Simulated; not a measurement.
# LuS2Rb, LDA: a self-consistent calculation at fixed positions

Program: an electronic-structure code (development build), plane waves with its own PAW datasets. The cell is strained, with displaced atoms. It was generated, and needn't be a real material.

## Input

Lengths are in Å, energies in eV and positions fractional. Keys for the starting density, mixing and convergence are left out.

```yaml
crystal:
  lattice:
    - [1.856131, 3.464205, 0.082428]
    - [-1.94407, 3.514977, 0.000775]
    - [0.185062, -2.234764, 7.844575]
  atoms:
    - { symbol: Lu, position: [0.506812, 0.501089, 0.49498] }
    - { symbol: S, position: [0.204405, 0.195607, 0.686721] }
    - { symbol: S, position: [0.78457, 0.780018, 0.309533] }
    - { symbol: Rb, position: [0.026789, 0.001817, 0.004386] }
kpoints:
  mp_grid: { grid: [6, 5, 3], shift: [0.0, 0.0, 0.0] }
magnetization:
  spin_polarized: false
scf:
  occupations: { method: fermi_dirac, width: 0.0359 }
  lower_state_search: "off"
hamiltonian:
  pseudopotentials: { kind: paw }
  xc: lda
basis:
  ecutwfc: 420
```

## Result

- Free energy: -19410.1297 eV per cell, -4852.5324 eV per atom (its zero depends on the PAW datasets)
- Energy extrapolated to zero smearing: -19410.1297 eV per cell
- Valence electrons: 46
- k-points at the start of the run: 46
- Spin: not polarised

Electrons near each atom are the smooth valence density's integral over a sphere (radii in Å: Lu 1.40, S 1.32, Rb 1.40). The spheres may overlap, only waves up to 11 Å⁻¹ are summed, and the values aren't ionic charges.

| Atom | Electrons |
|---|---|
| Lu 1 | 22.91 |
| S 2 | 5.38 |
| S 3 | 5.39 |
| Rb 4 | 7.47 |

Long-wave Fourier components of the smooth valence density, as its integral over the cell times exp(-iG·r), in electrons:

| h k l | d, Å | Re | Im |
|---|---|---|---|
| 0 0 1 | 7.865 | -19.6 | -0.98 |
| 0 0 2 | 3.933 | 19.4 | 0.79 |
| 1 1 -1 | 3.438 | -14.4 | 0.67 |
| 1 1 0 | 3.367 | 17.4 | -2.40 |
| 0 1 0 | 3.327 | -11.7 | 0.21 |
| 1 0 0 | 3.288 | -11.8 | 0.05 |
| 0 1 -1 | 3.265 | 16.5 | -1.02 |
| 1 0 -1 | 3.138 | 16.2 | -2.06 |
| 1 1 -2 | 2.971 | 26.2 | -1.98 |
| 1 0 1 | 2.939 | 25.1 | -0.79 |
| 0 1 1 | 2.897 | 24.7 | 0.62 |
| 1 1 1 | 2.838 | -9.07 | -0.01 |
| 0 1 -2 | 2.777 | -10.4 | 1.44 |
| 1 0 -2 | 2.645 | -10.3 | 1.31 |

This state isn't known to be the ground state.
